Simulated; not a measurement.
# O6Sr6B2Ge2, r2SCAN: a self-consistent calculation at fixed positions

Program: an electronic-structure code (development build), plane waves with its own PAW datasets. The cell is a slab in vacuum. It was generated, and needn't be a real material.

## Input

Lengths are in Å, energies in eV and positions fractional. Keys for the starting density, mixing and convergence are left out.

```yaml
crystal:
  lattice:
    - [5.316204, 0.0, 0.0]
    - [0.034069, -12.778969, 0.0]
    - [0.0, 0.0, 20.33051974]
  atoms:
    - { symbol: O, position: [0.203236, 0.748929, 0.45810077] }
    - { symbol: O, position: [0.913774, 0.254247, 0.56949737] }
    - { symbol: O, position: [0.663079, 0.749016, 0.46196629] }
    - { symbol: O, position: [0.142977, 0.250702, 0.46408726] }
    - { symbol: O, position: [0.904148, 0.752951, 0.58190936] }
    - { symbol: O, position: [0.699067, 0.246511, 0.4630453] }
    - { symbol: Sr, position: [0.401381, 0.750369, 0.5764978] }
    - { symbol: Sr, position: [0.409111, 0.249676, 0.57708755] }
    - { symbol: Sr, position: [0.911836, 0.901663, 0.49618184] }
    - { symbol: Sr, position: [0.402536, 0.401713, 0.42350055] }
    - { symbol: Sr, position: [0.909241, 0.601026, 0.49843543] }
    - { symbol: Sr, position: [0.410666, 0.101602, 0.41809064] }
    - { symbol: B, position: [0.910529, 0.249665, 0.49753185] }
    - { symbol: B, position: [0.399715, 0.751314, 0.42164234] }
    - { symbol: Ge, position: [0.389773, 0.997781, 0.57530841] }
    - { symbol: Ge, position: [0.406664, 0.493037, 0.57591217] }
kpoints:
  mp_grid: { grid: [4, 2, 1], shift: [0.5, 0.5, 0.0] }
magnetization:
  spin_polarized: false
scf:
  occupations: { method: methfessel_paxton, width: 0.0455 }
  lower_state_search: "off"
hamiltonian:
  pseudopotentials: { kind: paw }
  xc: r2scan
efield:
  axis: 3
  dipole_correction: true
  amplitude: 0.081
basis:
  ecutwfc: 500
```

## Result

- Free energy: -33667.7803 eV per cell, -2104.2363 eV per atom (its zero depends on the PAW datasets)
- Energy extrapolated to zero smearing: -33667.7788 eV per cell
- Valence electrons: 130
- k-points at the start of the run: 4
- Spin: not polarised

Electrons near each atom are the smooth valence density's integral over a sphere (radii in Å: O 0.95, Sr 1.40, B 1.15, Ge 1.40). The spheres may overlap, only waves up to 11 Å⁻¹ are summed, and the values aren't ionic charges.

| Atom | Electrons |
|---|---|
| O 1 | 5.92 |
| O 2 | 5.74 |
| O 3 | 5.67 |
| O 4 | 5.84 |
| O 5 | 5.53 |
| O 6 | 5.90 |
| Sr 7 | 8.02 |
| Sr 8 | 8.01 |
| Sr 9 | 8.03 |
| Sr 10 | 7.98 |
| Sr 11 | 8.04 |
| Sr 12 | 7.97 |
| B 13 | 5.10 |
| B 14 | 3.91 |
| Ge 15 | 12.65 |
| Ge 16 | 12.66 |

Long-wave Fourier components of the smooth valence density, as its integral over the cell times exp(-iG·r), in electrons:

| h k l | d, Å | Re | Im |
|---|---|---|---|
| 0 0 1 | 20.331 | -118 | 10.6 |
| 0 1 0 | 12.779 | 0.04 | -0.17 |
| 0 1 1 | 10.819 | -3.46 | -0.79 |
| 0 1 -1 | 10.819 | 3.57 | -0.13 |
| 0 0 2 | 10.165 | 86.5 | -17.7 |
| 0 1 2 | 7.955 | 5.38 | 2.55 |
| 0 1 -2 | 7.955 | -5.90 | 1.65 |
| 0 0 3 | 6.777 | -45.5 | 18.7 |
| 0 2 0 | 6.389 | -20.4 | 1.55 |
| 0 2 1 | 6.096 | 18.4 | 2.19 |
| 0 2 -1 | 6.096 | 20.6 | -5.05 |
| 0 1 3 | 5.987 | -5.24 | -4.49 |
| 0 1 -3 | 5.987 | 6.12 | -3.90 |
| 0 2 2 | 5.410 | -15.3 | -6.25 |

This state isn't known to be the ground state.
